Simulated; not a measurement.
# I4Cd2, PBE: a self-consistent calculation at fixed positions

Program: an electronic-structure code (development build), plane waves with its own PAW datasets. The cell is a known structure type with other elements put in, at an estimated volume. It was generated, and needn't be a real material.

## Input

Lengths are in Å, energies in eV and positions fractional. Keys for the starting density, mixing and convergence are left out.

```yaml
crystal:
  lattice:
    - [0.0, 0.0, 6.354011]
    - [6.343483, 0.0, 0.0]
    - [3.171741, 5.957083, -3.177006]
  atoms:
    - { symbol: I, position: [0.11811, 0.1032, 0.23622] }
    - { symbol: I, position: [0.88189, 0.8968, 0.76378] }
    - { symbol: I, position: [0.38189, 0.33942, 0.76378] }
    - { symbol: I, position: [0.61811, 0.66058, 0.23622] }
    - { symbol: Cd, position: [0.25, 0.0, 0.0] }
    - { symbol: Cd, position: [0.75, 0.0, 0.0] }
kpoints:
  mp_grid: { grid: [3, 3, 3], shift: [0.0, 0.0, 0.0] }
magnetization:
  spin_polarized: false
scf:
  occupations: { method: fermi_dirac, width: 0.0136 }
  lower_state_search: "off"
hamiltonian:
  pseudopotentials: { kind: paw }
  xc: pbe
basis:
  ecutwfc: 420
```

## Result

- Free energy: -46561.3563 eV per cell, -7760.2260 eV per atom (its zero depends on the PAW datasets)
- Energy extrapolated to zero smearing: -46561.3563 eV per cell
- Valence electrons: 108
- k-points at the start of the run: 8
- Spin: not polarised

Electrons near each atom are the smooth valence density's integral over a sphere (radii in Å: I 1.40, Cd 1.40). The spheres may overlap, only waves up to 11 Å⁻¹ are summed, and the values aren't ionic charges.

| Atom | Electrons |
|---|---|
| I 1 | 15.26 |
| I 2 | 15.26 |
| I 3 | 15.26 |
| I 4 | 15.26 |
| Cd 5 | 19.16 |
| Cd 6 | 19.16 |

Long-wave Fourier components of the smooth valence density, as its integral over the cell times exp(-iG·r), in electrons:

| h k l | d, Å | Re | Im |
|---|---|---|---|
| 0 0 1 | 5.957 | 40.6 | 0.00 |
| 0 1 0 | 5.599 | 42.5 | 0.00 |
| 0 1 1 | 5.599 | 42.5 | 0.00 |
| 1 1 -1 | 3.585 | 45.5 | 0.00 |
| 1 1 1 | 3.585 | -45.5 | 0.00 |
| 1 -1 0 | 3.585 | 45.5 | 0.00 |
| 1 -1 -2 | 3.585 | -45.5 | 0.00 |
| 0 1 2 | 3.366 | 23.8 | 0.00 |
| 0 1 -1 | 3.366 | 23.8 | 0.00 |
| 2 0 -1 | 3.177 | 14.8 | 0.00 |
| 0 2 1 | 3.172 | -11.6 | 0.00 |
| 0 0 2 | 2.978 | -12.7 | 0.00 |
| 2 0 0 | 2.803 | -22.3 | 0.00 |
| 2 0 -2 | 2.803 | -22.3 | 0.00 |

This state isn't known to be the ground state.
